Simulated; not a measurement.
# Li2PH4O4, PBE: a self-consistent calculation at fixed positions

Program: an electronic-structure code (development build), plane waves with its own PAW datasets. The cell is a crystal's, with a point defect. It was generated, and needn't be a real material.

## Input

Lengths are in Å, energies in eV and positions fractional. Keys for the starting density, mixing and convergence are left out.

```yaml
crystal:
  lattice:
    - [0.005932, 5.423545, 0.010302]
    - [4.774937, -2.706548, 0.044689]
    - [2.027714, -0.009765, -6.32441]
  atoms:
    - { symbol: Li, position: [0.236641, 0.98273, 0.997067] }
    - { symbol: Li, position: [0.748289, 0.009991, 0.000427] }
    - { symbol: P, position: [0.816655, 0.619475, 0.730422] }
    - { symbol: H, position: [0.665055, 0.695331, 0.571402] }
    - { symbol: H, position: [0.970328, 0.296491, 0.420199] }
    - { symbol: H, position: [0.339537, 0.308018, 0.418961] }
    - { symbol: H, position: [0.033438, 0.693923, 0.59261] }
    - { symbol: O, position: [0.91803, 0.833419, 0.866597] }
    - { symbol: O, position: [0.071829, 0.160748, 0.141534] }
    - { symbol: O, position: [0.649973, 0.283911, 0.843086] }
    - { symbol: O, position: [0.361035, 0.712992, 0.160863] }
kpoints:
  mp_grid: { grid: [4, 4, 3], shift: [0.5, 0.5, 0.5] }
magnetization:
  spin_polarized: false
scf:
  occupations: { method: fermi_dirac }
  lower_state_search: "off"
hamiltonian:
  pseudopotentials: { kind: paw }
  xc: pbe
basis:
  ecutwfc: 420
```

## Result

- Free energy: -3490.3552 eV per cell, -317.3050 eV per atom (its zero depends on the PAW datasets)
- Energy extrapolated to zero smearing: -3490.2374 eV per cell
- Valence electrons: 39
- k-points at the start of the run: 24
- Spin: not polarised

Electrons near each atom are the smooth valence density's integral over a sphere (radii in Å: Li 1.40, P 1.39, H 0.66, O 0.95). The spheres may overlap, only waves up to 11 Å⁻¹ are summed, and the values aren't ionic charges.

| Atom | Electrons |
|---|---|
| Li 1 | 3.53 |
| Li 2 | 3.67 |
| P 3 | 7.44 |
| H 4 | 0.75 |
| H 5 | 0.35 |
| H 6 | 0.35 |
| H 7 | 0.85 |
| O 8 | 5.85 |
| O 9 | 5.27 |
| O 10 | 5.83 |
| O 11 | 5.26 |

Long-wave Fourier components of the smooth valence density, as its integral over the cell times exp(-iG·r), in electrons:

| h k l | d, Å | Re | Im |
|---|---|---|---|
| 0 0 1 | 6.345 | 15.2 | 3.57 |
| 1 0 0 | 4.670 | 5.07 | 3.46 |
| 1 -1 0 | 4.656 | 3.97 | -2.55 |
| 0 1 0 | 4.565 | 4.46 | 2.46 |
| 0 1 1 | 4.367 | 6.30 | -2.42 |
| 1 -1 -1 | 4.064 | -12.7 | -0.14 |
| 1 0 1 | 4.058 | -11.3 | 1.39 |
| 1 0 -1 | 3.521 | 14.1 | -0.80 |
| 1 -1 1 | 3.506 | 13.9 | 0.57 |
| 0 1 -1 | 3.275 | 7.66 | 1.09 |
| 0 0 2 | 3.173 | -1.97 | -0.48 |
| 0 1 2 | 3.063 | 7.19 | 0.03 |
| 1 -1 -2 | 2.833 | -8.40 | 1.16 |
| 1 0 2 | 2.825 | -8.15 | -1.06 |

This state isn't known to be the ground state.
